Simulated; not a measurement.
# PbPd2Y, PBE: a self-consistent calculation at fixed positions

Program: an electronic-structure code (development build), plane waves with its own PAW datasets. The cell matches entry 1523932 of the Crystallography Open Database, at 1.022 times its volume per atom.

## Input

Lengths are in Å, energies in eV and positions fractional. Keys for the starting density, mixing and convergence are left out.

```yaml
crystal:
  lattice:
    - [0.0, 3.41417019, 3.41417019]
    - [3.41417019, 0.0, 3.41417019]
    - [3.41417019, 3.41417019, 0.0]
  atoms:
    - { symbol: Pb, position: [0.0, 0.0, 0.0] }
    - { symbol: Pd, position: [0.25, 0.25, 0.25] }
    - { symbol: Pd, position: [0.75, 0.75, 0.75] }
    - { symbol: "Y", position: [0.5, 0.5, 0.5] }
kpoints:
  mp_grid: { grid: [5, 5, 5], shift: [0.0, 0.0, 0.0] }
magnetization:
  spin_polarized: false
scf:
  occupations: { method: gaussian, width: 0.0916 }
hamiltonian:
  pseudopotentials: { kind: paw }
  xc: pbe
basis:
  ecutwfc: 420
```

## Result

- Free energy: -29703.5294 eV per cell, -7425.8824 eV per atom (its zero depends on the PAW datasets)
- Energy extrapolated to zero smearing: -29703.5243 eV per cell
- Valence electrons: 61
- k-points at the start of the run: 10
- Spin: not polarised

Electrons near each atom are the smooth valence density's integral over a sphere (radii in Å: Pb 1.40, Pd 1.40, Y 1.40). The spheres may overlap, only waves up to 11 Å⁻¹ are summed, and the values aren't ionic charges.

| Atom | Electrons |
|---|---|
| Pb 1 | 12.15 |
| Pd 2 | 17.31 |
| Pd 3 | 17.31 |
| Y 4 | 8.93 |

Long-wave Fourier components of the smooth valence density, as its integral over the cell times exp(-iG·r), in electrons:

| h k l | d, Å | Re | Im |
|---|---|---|---|
| 0 1 0 | 3.942 | 2.66 | 0.00 |
| 1 0 0 | 3.942 | 2.66 | 0.00 |
| 1 1 1 | 3.942 | 2.66 | 0.00 |
| 0 0 1 | 3.942 | 2.66 | 0.00 |
| 1 1 0 | 3.414 | -11.2 | 0.00 |
| 0 1 1 | 3.414 | -11.2 | 0.00 |
| 1 0 1 | 3.414 | -11.2 | 0.00 |
| 0 1 -1 | 2.414 | 28.6 | 0.00 |
| 1 0 -1 | 2.414 | 28.6 | 0.00 |
| 1 -1 0 | 2.414 | 28.6 | 0.00 |
| 1 1 2 | 2.414 | 28.6 | 0.00 |
| 1 2 1 | 2.414 | 28.6 | 0.00 |
| 2 1 1 | 2.414 | 28.6 | 0.00 |
| 0 2 1 | 2.059 | 1.47 | 0.00 |

This state isn't known to be the ground state.
